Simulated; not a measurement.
# YSbRh, a composed functional with spin-orbit coupling: a self-consistent calculation at fixed positions

Program: an electronic-structure code (development build), plane waves with its own PAW datasets. The cell is a known structure type with other elements put in, at an estimated volume. It was generated, and needn't be a real material.

## Input

Lengths are in Å, energies in eV and positions fractional. Keys for the starting density, mixing and convergence are left out.

```yaml
crystal:
  lattice:
    - [0.0, 3.198413, 3.198413]
    - [3.198413, 0.0, 3.198413]
    - [3.198413, 3.198413, 0.0]
  atoms:
    - { symbol: "Y", position: [0.5, 0.5, 0.5] }
    - { symbol: Sb, position: [0.0, 0.0, 0.0] }
    - { symbol: Rh, position: [0.25, 0.25, 0.25] }
kpoints:
  mp_grid: { grid: [3, 3, 3], shift: [0, 0, 0] }
magnetization:
  noncollinear: true
  spin_orbit: true
scf:
  occupations: { method: fermi_dirac, width: 0.0367 }
hamiltonian:
  pseudopotentials: { kind: paw_fr }
  xc: { exchange: pbe, correlation: pbe, exx: { coeff: 0.062 } }
basis:
  ecutwfc: 420
```

## Result

The hybrid ran on the mesh above. Its free energy and density were then corrected to a 5×5×5 mesh, by adding the change that a PBE run showed between the two meshes.

- Free energy: -16743.3351 eV per cell, -5581.1117 eV per atom (its zero depends on the PAW datasets)
- Valence electrons: 43
- k-points at the start of the run: 4
- Spin: spinor wavefunctions, with every site's spin moment under 0.01 μB

Electrons near each atom are the smooth valence density's integral over a sphere (radii in Å: Y 1.40, Sb 1.40, Rh 1.40). The spheres may overlap, only waves up to 11 Å⁻¹ are summed, and the values aren't ionic charges.

| Atom | Electrons |
|---|---|
| Y 1 | 9.05 |
| Sb 2 | 13.27 |
| Rh 3 | 16.51 |

Long-wave Fourier components of the smooth valence density, as the integral over the cell of the density times exp(-iG·r), in electrons:

| h k l | d, Å | Re | Im |
|---|---|---|---|
| 0 0 1 | 3.693 | 3.86 | -12.5 |
| 0 1 0 | 3.693 | 3.86 | -12.5 |
| 1 0 0 | 3.693 | 3.86 | -12.5 |
| 1 1 1 | 3.693 | 3.86 | 12.5 |
| 0 1 1 | 3.198 | 3.66 | 0.00 |
| 1 0 1 | 3.198 | 3.66 | 0.00 |
| 1 1 0 | 3.198 | 3.66 | 0.00 |
| 1 2 1 | 2.262 | 18.2 | 0.00 |
| 2 1 1 | 2.262 | 18.2 | 0.00 |
| 0 1 -1 | 2.262 | 18.2 | 0.00 |
| 1 0 -1 | 2.262 | 18.2 | 0.00 |
| 1 1 2 | 2.262 | 18.2 | 0.00 |
| 1 -1 0 | 2.262 | 18.2 | 0.00 |
| 0 1 2 | 1.929 | 2.94 | 6.21 |

This state isn't known to be the ground state.
